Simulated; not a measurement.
# Br8Ta2In2, PBE: a self-consistent calculation at fixed positions

Program: an electronic-structure code (development build), plane waves with its own PAW datasets. The cell is a known structure type with other elements put in, then strained and with its atoms displaced. It was generated, and needn't be a real material.

## Input

Lengths are in Å, energies in eV and positions fractional. Keys for the starting density, mixing and convergence are left out.

```yaml
crystal:
  lattice:
    - [6.337079, -0.012602, 0.009838]
    - [-0.015068, 7.557635, 0.005073]
    - [-0.157771, 0.004864, 6.744537]
  atoms:
    - { symbol: Br, position: [0.227681, 0.097828, 0.630197] }
    - { symbol: Br, position: [0.739175, 0.099791, 0.906151] }
    - { symbol: Br, position: [0.739135, 0.911277, 0.423849] }
    - { symbol: Br, position: [0.250524, 0.885788, 0.0863] }
    - { symbol: Br, position: [0.282521, 0.326717, 0.049671] }
    - { symbol: Br, position: [0.731268, 0.358806, 0.448728] }
    - { symbol: Br, position: [0.709089, 0.584585, 0.943707] }
    - { symbol: Br, position: [0.292248, 0.59704, 0.555195] }
    - { symbol: Ta, position: [0.478754, 0.703473, 0.260757] }
    - { symbol: Ta, position: [0.458885, 0.287957, 0.751547] }
    - { symbol: In, position: [0.01555, 0.204876, 0.28759] }
    - { symbol: In, position: [0.997252, 0.809342, 0.767119] }
kpoints:
  mp_grid: { grid: [3, 3, 3], shift: [0.5, 0.0, 0.0] }
magnetization:
  spin_polarized: false
scf:
  occupations: { method: fermi_dirac }
  lower_state_search: "off"
hamiltonian:
  pseudopotentials: { kind: paw }
  xc: pbe
basis:
  ecutwfc: 420
```

## Result

- Free energy: -53326.1880 eV per cell, -4443.8490 eV per atom (its zero depends on the PAW datasets)
- Energy extrapolated to zero smearing: -53325.9836 eV per cell
- Valence electrons: 108
- k-points at the start of the run: 14
- Spin: not polarised

Electrons near each atom are the smooth valence density's integral over a sphere (radii in Å: Br 1.40, Ta 1.40, In 1.40). The spheres may overlap, only waves up to 11 Å⁻¹ are summed, and the values aren't ionic charges.

| Atom | Electrons |
|---|---|
| Br 1 | 6.47 |
| Br 2 | 6.17 |
| Br 3 | 6.16 |
| Br 4 | 6.31 |
| Br 5 | 6.34 |
| Br 6 | 6.21 |
| Br 7 | 6.11 |
| Br 8 | 6.20 |
| Ta 9 | 11.26 |
| Ta 10 | 11.54 |
| In 11 | 11.60 |
| In 12 | 11.48 |

Long-wave Fourier components of the smooth valence density, as its integral over the cell times exp(-iG·r), in electrons:

| h k l | d, Å | Re | Im |
|---|---|---|---|
| 0 1 0 | 7.558 | 4.32 | -3.91 |
| 0 0 1 | 6.745 | -1.34 | 2.45 |
| 1 0 0 | 6.335 | -3.78 | -4.85 |
| 0 1 1 | 5.036 | 2.51 | 3.26 |
| 0 1 -1 | 5.029 | -1.47 | 0.15 |
| 1 -1 0 | 4.865 | 16.2 | 0.84 |
| 1 1 0 | 4.846 | 12.7 | -0.59 |
| 1 0 -1 | 4.669 | -2.12 | -1.66 |
| 1 0 1 | 4.568 | -0.95 | -0.58 |
| 1 -1 -1 | 3.979 | -30.3 | -11.6 |
| 1 1 -1 | 3.965 | 29.2 | 3.85 |
| 1 -1 1 | 3.913 | 33.8 | -3.01 |
| 1 1 1 | 3.906 | -35.1 | -0.28 |
| 0 2 0 | 3.779 | -23.3 | 0.44 |

This state isn't known to be the ground state.
